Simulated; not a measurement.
# Ti7O16, PBEsol +U: a self-consistent calculation at fixed positions

Program: an electronic-structure code (development build), plane waves with its own PAW datasets. The cell is a crystal's, with a point defect. It was generated, and needn't be a real material.

## Input

Lengths are in Å, energies in eV and positions fractional. Keys for the starting density, mixing and convergence are left out.

```yaml
crystal:
  lattice:
    - [4.57697016, 4.57697016, 0.0]
    - [-4.57697016, 4.57697016, 0.0]
    - [0.0, 0.0, 5.90429151]
  atoms:
    - { symbol: Ti, position: [0.0, 0.0, 0.5] }
    - { symbol: Ti, position: [0.5, 0.5, 0.0] }
    - { symbol: Ti, position: [0.5, 0.5, 0.5] }
    - { symbol: Ti, position: [0.5, 0.0, 0.25] }
    - { symbol: Ti, position: [0.5, 0.0, 0.75] }
    - { symbol: Ti, position: [0.0, 0.5, 0.25] }
    - { symbol: Ti, position: [0.0, 0.5, 0.75] }
    - { symbol: O, position: [0.30619012, 0.0, 0.0], spin: 1.0 }
    - { symbol: O, position: [0.304, 0.0, 0.5] }
    - { symbol: O, position: [0.804, 0.5, 0.0] }
    - { symbol: O, position: [0.804, 0.5, 0.5] }
    - { symbol: O, position: [0.69380988, 0.0, 0.0] }
    - { symbol: O, position: [0.696, 0.0, 0.5] }
    - { symbol: O, position: [0.196, 0.5, 0.0] }
    - { symbol: O, position: [0.196, 0.5, 0.5] }
    - { symbol: O, position: [0.5, 0.696, 0.25] }
    - { symbol: O, position: [0.5, 0.696, 0.75] }
    - { symbol: O, position: [0.0, 0.197427558, 0.251820865] }
    - { symbol: O, position: [0.0, 0.197427558, 0.748179135] }
    - { symbol: O, position: [0.5, 0.304, 0.25] }
    - { symbol: O, position: [0.5, 0.304, 0.75] }
    - { symbol: O, position: [0.0, 0.802572442, 0.251820865] }
    - { symbol: O, position: [0.0, 0.802572442, 0.748179135], spin: 1.0 }
kpoints:
  mp_grid: { grid: [3, 3, 3], shift: [0.0, 0.0, 0.0] }
magnetization:
  spin_polarized: true
scf:
  occupations: { method: gaussian, width: 0.0207 }
hamiltonian:
  pseudopotentials: { kind: paw }
  xc: pbesol
  hubbard:
    projectors: all-electron-ortho-atomic
    sites: [{ species: O, l: p, u_eff: 6.68 }]
basis:
  ecutwfc: 420
total_charge: -2
```

## Result

- Free energy: -26248.2114 eV per cell, -1141.2266 eV per atom (its zero depends on the PAW datasets)
- Energy extrapolated to zero smearing: -26248.2114 eV per cell
- Valence electrons: 182
- k-points at the start of the run: 14
- Spin: collinear
- Total spin moment of the cell: about 2.0 μB

Electrons near each atom are the smooth valence density's integral over a sphere (radii in Å: Ti 1.40, O 0.95). The spheres may overlap, only waves up to 11 Å⁻¹ are summed, and the values aren't ionic charges. The spin moments are the program's own, from other spheres that don't overlap.

| Atom | Electrons | Spin moment, μB |
|---|---|---|
| Ti 1 | 11.91 | -0.08 |
| Ti 2 | 11.92 | 0.00 |
| Ti 3 | 11.95 | -0.01 |
| Ti 4 | 12.00 | -0.01 |
| Ti 5 | 12.00 | -0.01 |
| Ti 6 | 11.97 | -0.03 |
| Ti 7 | 11.97 | -0.03 |
| O 8 | 5.72 | 0.03 |
| O 9 | 5.87 | 0.01 |
| O 10 | 5.85 | 0.01 |
| O 11 | 5.87 | 0.02 |
| O 12 | 5.72 | 0.03 |
| O 13 | 5.87 | 0.01 |
| O 14 | 5.85 | 0.01 |
| O 15 | 5.87 | 0.02 |
| O 16 | 5.86 | 0.00 |
| O 17 | 5.86 | 0.00 |
| O 18 | 5.53 | 0.77 |
| O 19 | 5.69 | 0.11 |
| O 20 | 5.86 | 0.00 |
| O 21 | 5.86 | 0.00 |
| O 22 | 5.69 | 0.11 |
| O 23 | 5.53 | 0.77 |

Long-wave Fourier components of the smooth valence density, as its integral over the cell times exp(-iG·r), in electrons:

| h k l | d, Å | Re | Im |
|---|---|---|---|
| 0 1 0 | 6.473 | -10.2 | 0.00 |
| 1 0 0 | 6.473 | -10.5 | 0.00 |
| 0 0 1 | 5.904 | -10.1 | 0.00 |
| 1 1 0 | 4.577 | -9.52 | 0.00 |
| 1 -1 0 | 4.577 | -9.52 | 0.00 |
| 0 1 1 | 4.362 | -8.36 | 0.00 |
| 0 1 -1 | 4.362 | -9.25 | 0.00 |
| 1 0 1 | 4.362 | -9.20 | 0.00 |
| 1 0 -1 | 4.362 | -9.24 | 0.00 |
| 1 1 1 | 3.617 | -7.72 | 0.00 |
| 1 1 -1 | 3.617 | -8.60 | 0.00 |
| 1 -1 1 | 3.617 | -8.67 | 0.00 |
| 1 -1 -1 | 3.617 | -7.97 | 0.00 |
| 0 2 0 | 3.236 | 60.6 | 0.00 |

This state isn't known to be the ground state.
